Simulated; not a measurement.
# Sn2Lu2Au2, PBE: a self-consistent calculation at fixed positions

Program: an electronic-structure code (development build), plane waves with its own PAW datasets. The cell is disordered. It was generated, and needn't be a real material.

## Input

Lengths are in Å, energies in eV and positions fractional. Keys for the starting density, mixing and convergence are left out.

```yaml
crystal:
  lattice:
    - [5.120363, 0.823572, 0.164547]
    - [-1.115932, 5.833182, 0.149723]
    - [-0.05999, -1.149959, 4.615336]
  atoms:
    - { symbol: Sn, position: [0.370893, 0.98174, 0.743844] }
    - { symbol: Sn, position: [0.836583, 0.79135, 0.783891] }
    - { symbol: Lu, position: [0.254987, 0.449679, 0.635474] }
    - { symbol: Lu, position: [0.695112, 0.433574, 0.139964] }
    - { symbol: Au, position: [0.734406, 0.988271, 0.333472] }
    - { symbol: Au, position: [0.167113, 0.750713, 0.214481] }
kpoints:
  mp_grid: { grid: [4, 3, 4], shift: [0.0, 0.5, 0.0] }
magnetization:
  spin_polarized: false
scf:
  occupations: { method: fermi_dirac }
  lower_state_search: "off"
hamiltonian:
  pseudopotentials: { kind: paw }
  xc: pbe
basis:
  ecutwfc: 420
```

## Result

- Free energy: -67812.5910 eV per cell, -11302.0985 eV per atom (its zero depends on the PAW datasets)
- Energy extrapolated to zero smearing: -67812.5307 eV per cell
- Valence electrons: 116
- k-points at the start of the run: 26
- Spin: not polarised

Electrons near each atom are the smooth valence density's integral over a sphere (radii in Å: Sn 1.40, Lu 1.40, Au 1.40). The spheres may overlap, only waves up to 11 Å⁻¹ are summed, and the values aren't ionic charges.

| Atom | Electrons |
|---|---|
| Sn 1 | 12.42 |
| Sn 2 | 12.51 |
| Lu 3 | 22.87 |
| Lu 4 | 22.79 |
| Au 5 | 17.98 |
| Au 6 | 17.99 |

Long-wave Fourier components of the smooth valence density, as the integral over the cell of the density times exp(-iG·r), in electrons:

| h k l | d, Å | Re | Im |
|---|---|---|---|
| 0 1 0 | 5.804 | -9.87 | 14.7 |
| 1 0 0 | 5.185 | -3.52 | 2.21 |
| 0 0 1 | 4.649 | -2.86 | -7.20 |
| 0 1 -1 | 4.072 | -8.91 | 3.82 |
| 1 -1 0 | 3.933 | -5.50 | -3.21 |
| 1 1 0 | 3.804 | 5.00 | 24.5 |
| 1 0 -1 | 3.508 | -26.9 | 18.7 |
| 1 0 1 | 3.416 | 26.0 | 13.4 |
| 0 1 1 | 3.304 | -3.00 | 2.88 |
| 1 -1 1 | 3.203 | -18.5 | -12.4 |
| 1 1 -1 | 3.202 | 18.7 | 10.3 |
| 0 2 0 | 2.902 | 25.6 | 29.5 |
| 1 -1 -1 | 2.836 | 8.49 | -43.9 |
| 1 1 1 | 2.739 | 6.38 | -49.6 |

This state isn't known to be the ground state.
